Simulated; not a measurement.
# Ti2O4, PBE: a self-consistent calculation at fixed positions

Program: an electronic-structure code (development build), plane waves with its own PAW datasets. The cell is strained, with displaced atoms. It was generated, and needn't be a real material.

## Input

Lengths are in Å, energies in eV and positions fractional. Keys for the starting density, mixing and convergence are left out.

```yaml
crystal:
  lattice:
    - [1.0e-05, 3.7513, -0.008614]
    - [3.783634, 1.0e-05, -0.004023]
    - [1.896877, 1.886481, -4.703665]
  atoms:
    - { symbol: Ti, position: [0.993265, 0.985686, 0.006912] }
    - { symbol: Ti, position: [0.749873, 0.236406, 0.489829] }
    - { symbol: O, position: [0.203278, 0.219843, 0.570943] }
    - { symbol: O, position: [0.918259, 0.453224, 0.101402] }
    - { symbol: O, position: [0.539518, 0.041432, 0.918151] }
    - { symbol: O, position: [0.822914, 0.809957, 0.427898] }
kpoints:
  mp_grid: { grid: [5, 5, 4], shift: [0.0, 0.5, 0.5] }
magnetization:
  spin_polarized: false
scf:
  occupations: { method: fermi_dirac }
  lower_state_search: "off"
hamiltonian:
  pseudopotentials: { kind: paw }
  xc: pbe
basis:
  ecutwfc: 420
```

## Result

- Free energy: -7277.0560 eV per cell, -1212.8427 eV per atom (its zero depends on the PAW datasets)
- Energy extrapolated to zero smearing: -7277.0560 eV per cell
- Valence electrons: 48
- k-points at the start of the run: 50
- Spin: not polarised

Electrons near each atom are the smooth valence density's integral over a sphere (radii in Å: Ti 1.40, O 0.95). The spheres may overlap, only waves up to 11 Å⁻¹ are summed, and the values aren't ionic charges.

| Atom | Electrons |
|---|---|
| Ti 1 | 11.96 |
| Ti 2 | 12.57 |
| O 3 | 5.77 |
| O 4 | 5.82 |
| O 5 | 5.77 |
| O 6 | 5.81 |

Long-wave Fourier components of the smooth valence density, as its integral over the cell times exp(-iG·r), in electrons:

| h k l | d, Å | Re | Im |
|---|---|---|---|
| 0 0 1 | 4.697 | -0.72 | -1.58 |
| 0 1 1 | 3.512 | 8.48 | 11.0 |
| 0 1 0 | 3.507 | 11.4 | -10.2 |
| 1 0 1 | 3.489 | 9.25 | -9.85 |
| 1 0 0 | 3.478 | 11.0 | 11.5 |
| 1 -1 0 | 2.664 | 0.06 | -0.61 |
| 1 1 1 | 2.664 | -0.22 | -2.53 |
| 0 1 2 | 2.415 | 3.44 | 0.46 |
| 0 1 -1 | 2.410 | 1.07 | 1.51 |
| 1 0 2 | 2.409 | 1.34 | 0.56 |
| 1 0 -1 | 2.399 | -1.28 | 1.19 |
| 0 0 2 | 2.349 | 19.1 | -0.11 |
| 1 1 2 | 2.322 | -2.13 | 2.52 |
| 1 -1 1 | 2.319 | -1.92 | -1.11 |

This state isn't known to be the ground state.
